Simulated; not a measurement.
# C2La6In2, LDA: a self-consistent calculation at fixed positions

Program: an electronic-structure code (development build), plane waves with its own PAW datasets. The cell is disordered. It was generated, and needn't be a real material.

## Input

Lengths are in Å, energies in eV and positions fractional. Keys for the starting density, mixing and convergence are left out.

```yaml
crystal:
  lattice:
    - [6.898109, 0.066389, -1.831829]
    - [-0.570549, 6.527623, 0.93832]
    - [-0.482657, -1.313715, 6.838527]
  atoms:
    - { symbol: C, position: [0.50933, 0.961983, 0.862487] }
    - { symbol: C, position: [0.510166, 0.145771, 0.094253] }
    - { symbol: La, position: [0.922291, 0.926373, 0.410956] }
    - { symbol: La, position: [0.431093, 0.955117, 0.409074] }
    - { symbol: La, position: [0.526716, 0.576962, 0.092995] }
    - { symbol: La, position: [0.992221, 0.789669, 0.950036] }
    - { symbol: La, position: [0.062004, 0.29218, 0.824753] }
    - { symbol: La, position: [0.592406, 0.468161, 0.599763] }
    - { symbol: In, position: [0.245561, 0.679605, 0.673455] }
    - { symbol: In, position: [0.889373, 0.327064, 0.184137] }
kpoints:
  mp_grid: { grid: [3, 3, 3], shift: [0.0, 0.0, 0.5] }
magnetization:
  spin_polarized: false
scf:
  occupations: { method: fermi_dirac }
  lower_state_search: "off"
hamiltonian:
  pseudopotentials: { kind: paw }
  xc: lda
basis:
  ecutwfc: 420
```

## Result

- Free energy: -47849.3951 eV per cell, -4784.9395 eV per atom (its zero depends on the PAW datasets)
- Energy extrapolated to zero smearing: -47849.1756 eV per cell
- Valence electrons: 100
- k-points at the start of the run: 14
- Spin: not polarised

Electrons near each atom are the smooth valence density's integral over a sphere (radii in Å: C 1.06, La 1.40, In 1.40). The spheres may overlap, only waves up to 11 Å⁻¹ are summed, and the values aren't ionic charges.

| Atom | Electrons |
|---|---|
| C 1 | 3.16 |
| C 2 | 3.23 |
| La 3 | 8.30 |
| La 4 | 8.26 |
| La 5 | 8.30 |
| La 6 | 8.27 |
| La 7 | 8.28 |
| La 8 | 8.25 |
| In 9 | 11.70 |
| In 10 | 11.47 |

Long-wave Fourier components of the smooth valence density, as the integral over the cell of the density times exp(-iG·r), in electrons:

| h k l | d, Å | Re | Im |
|---|---|---|---|
| 1 0 0 | 6.704 | 2.61 | 0.10 |
| 0 0 1 | 6.592 | 2.39 | 1.83 |
| 0 1 0 | 6.557 | -4.74 | 6.87 |
| 1 0 -1 | 5.728 | -9.11 | 2.91 |
| 1 -1 0 | 5.027 | -9.40 | 3.23 |
| 0 1 -1 | 4.849 | 3.11 | 0.27 |
| 0 1 1 | 4.471 | -15.0 | -13.1 |
| 1 1 0 | 4.409 | 13.4 | -7.15 |
| 1 -1 -1 | 4.405 | 2.99 | 1.55 |
| 1 1 -1 | 4.229 | 1.76 | -5.32 |
| 1 0 1 | 4.081 | 20.5 | 4.57 |
| 1 -1 1 | 3.685 | -2.08 | 0.69 |
| 2 0 -1 | 3.483 | -5.00 | 6.09 |
| 1 0 -2 | 3.435 | -8.47 | -5.71 |

This state isn't known to be the ground state.
